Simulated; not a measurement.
# PtZn4As3, PBE: a self-consistent calculation at fixed positions

Program: an electronic-structure code (development build), plane waves with its own PAW datasets. The cell is a known structure type with other elements put in, then strained and with its atoms displaced. It was generated, and needn't be a real material.

## Input

Lengths are in Å, energies in eV and positions fractional. Keys for the starting density, mixing and convergence are left out.

```yaml
crystal:
  lattice:
    - [4.011111, -0.000792, -0.004875]
    - [-0.000792, 4.011034, 0.002961]
    - [-0.012331, 0.007489, 10.095649]
  atoms:
    - { symbol: Pt, position: [0.990086, 0.001745, 0.494248] }
    - { symbol: Zn, position: [0.998088, 0.498298, 0.155783] }
    - { symbol: Zn, position: [0.493255, 0.00181, 0.154197] }
    - { symbol: Zn, position: [0.004457, 0.511249, 0.841741] }
    - { symbol: Zn, position: [0.503325, 0.990638, 0.843889] }
    - { symbol: As, position: [0.495513, 0.501252, 0.280166] }
    - { symbol: As, position: [0.493304, 0.490579, 0.713264] }
    - { symbol: As, position: [0.988446, 0.984296, 0.005498] }
kpoints:
  mp_grid: { grid: [5, 5, 2], shift: [0.5, 0.5, 0.5] }
magnetization:
  spin_polarized: false
scf:
  occupations: { method: fermi_dirac, width: 0.0239 }
  lower_state_search: "off"
hamiltonian:
  pseudopotentials: { kind: paw }
  xc: pbe
basis:
  ecutwfc: 420
```

## Result

- Free energy: -40363.6535 eV per cell, -5045.4567 eV per atom (its zero depends on the PAW datasets)
- Energy extrapolated to zero smearing: -40363.6457 eV per cell
- Valence electrons: 111
- k-points at the start of the run: 25
- Spin: not polarised

Electrons near each atom are the smooth valence density's integral over a sphere (radii in Å: Pt 1.40, Zn 1.40, As 1.40). The spheres may overlap, only waves up to 11 Å⁻¹ are summed, and the values aren't ionic charges.

| Atom | Electrons |
|---|---|
| Pt 1 | 16.40 |
| Zn 2 | 11.53 |
| Zn 3 | 11.52 |
| Zn 4 | 11.45 |
| Zn 5 | 11.44 |
| As 6 | 14.18 |
| As 7 | 14.14 |
| As 8 | 14.37 |

Long-wave Fourier components of the smooth valence density, as its integral over the cell times exp(-iG·r), in electrons:

| h k l | d, Å | Re | Im |
|---|---|---|---|
| 0 0 1 | 10.096 | 16.8 | -1.06 |
| 0 0 2 | 5.048 | -11.4 | -0.98 |
| 1 0 0 | 4.011 | 1.59 | 0.50 |
| 0 1 0 | 4.011 | 1.59 | 1.44 |
| 1 0 -1 | 3.731 | 3.04 | 0.74 |
| 0 1 1 | 3.729 | 2.98 | 1.21 |
| 0 1 -1 | 3.726 | 3.79 | 2.70 |
| 1 0 1 | 3.724 | 3.11 | -0.74 |
| 0 0 3 | 3.365 | -23.5 | -2.36 |
| 1 0 -2 | 3.144 | 40.4 | 1.40 |
| 0 1 2 | 3.143 | 39.4 | 1.91 |
| 0 1 -2 | 3.138 | 42.2 | 0.09 |
| 1 0 2 | 3.137 | 39.8 | 3.08 |
| 1 -1 0 | 2.837 | 6.80 | 0.54 |

This state isn't known to be the ground state.
